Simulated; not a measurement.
# Ba2Ti2O6, r2SCAN +U: a self-consistent calculation at fixed positions

Program: an electronic-structure code (development build), plane waves with its own PAW datasets. The cell matches entry 1559964 of the Crystallography Open Database, at 1.039 times its volume per atom.

## Input

Lengths are in Å, energies in eV and positions fractional. Keys for the starting density, mixing and convergence are left out.

```yaml
crystal:
  lattice:
    - [4.04217717, 0.0, 4.07514886]
    - [0.0, 4.04217717, 0.0]
    - [4.04217717, 0.0, -4.07514886]
  atoms:
    - { symbol: Ba, position: [0.0, 0.0, 0.0] }
    - { symbol: Ba, position: [0.5, 0.0, 0.5] }
    - { symbol: Ti, position: [0.011, 0.5, 0.489] }
    - { symbol: Ti, position: [0.511, 0.5, 0.989] }
    - { symbol: O, position: [0.2395, 0.5, 0.2605] }
    - { symbol: O, position: [0.7395, 0.5, 0.7605] }
    - { symbol: O, position: [0.494, 0.0, 0.006] }
    - { symbol: O, position: [0.994, 0.0, 0.506] }
    - { symbol: O, position: [0.244, 0.5, 0.756] }
    - { symbol: O, position: [0.744, 0.5, 0.256] }
kpoints:
  mp_grid: { grid: [3, 5, 3], shift: [0.0, 0.0, 0.0] }
magnetization:
  spin_polarized: true
scf:
  occupations: { method: fermi_dirac }
hamiltonian:
  pseudopotentials: { kind: paw }
  xc: r2scan
  hubbard:
    projectors: all-electron-ortho-atomic
    sites: [{ species: Ti, l: d, u: 6.49, j: 0.8 }]
basis:
  ecutwfc: 500
```

## Result

- Free energy: -20358.0790 eV per cell, -2035.8079 eV per atom (its zero depends on the PAW datasets)
- Energy extrapolated to zero smearing: -20358.0790 eV per cell
- Valence electrons: 80
- k-points at the start of the run: 12
- Spin: collinear, with every site's spin moment under 0.01 μB

Electrons near each atom are the smooth valence density's integral over a sphere (radii in Å: Ba 1.40, Ti 1.40, O 0.95). The spheres may overlap, only waves up to 11 Å⁻¹ are summed, and the values aren't ionic charges.

| Atom | Electrons |
|---|---|
| Ba 1 | 7.41 |
| Ba 2 | 7.41 |
| Ti 3 | 11.42 |
| Ti 4 | 11.42 |
| O 5 | 5.77 |
| O 6 | 5.77 |
| O 7 | 5.75 |
| O 8 | 5.75 |
| O 9 | 5.75 |
| O 10 | 5.75 |

Long-wave Fourier components of the smooth valence density, as its integral over the cell times exp(-iG·r), in electrons:

| h k l | d, Å | Re | Im |
|---|---|---|---|
| 1 0 -1 | 4.075 | -16.8 | 2.21 |
| 0 1 0 | 4.042 | -16.9 | 0.00 |
| 1 0 1 | 4.042 | -16.9 | 0.00 |
| 0 0 2 | 2.870 | 10.9 | 3.11 |
| 1 1 -1 | 2.870 | 10.9 | -3.11 |
| 1 -1 -1 | 2.870 | 10.9 | -3.11 |
| 2 0 0 | 2.870 | 10.9 | -3.11 |
| 1 1 1 | 2.858 | 10.9 | 0.00 |
| 1 -1 1 | 2.858 | 10.9 | 0.00 |
| 0 1 2 | 2.340 | 14.7 | -3.72 |
| 0 1 -2 | 2.340 | 14.7 | 3.72 |
| 2 1 0 | 2.340 | 14.7 | 3.72 |
| 2 -1 0 | 2.340 | 14.7 | 3.72 |
| 2 0 -2 | 2.038 | 29.8 | 0.96 |

This state isn't known to be the ground state.
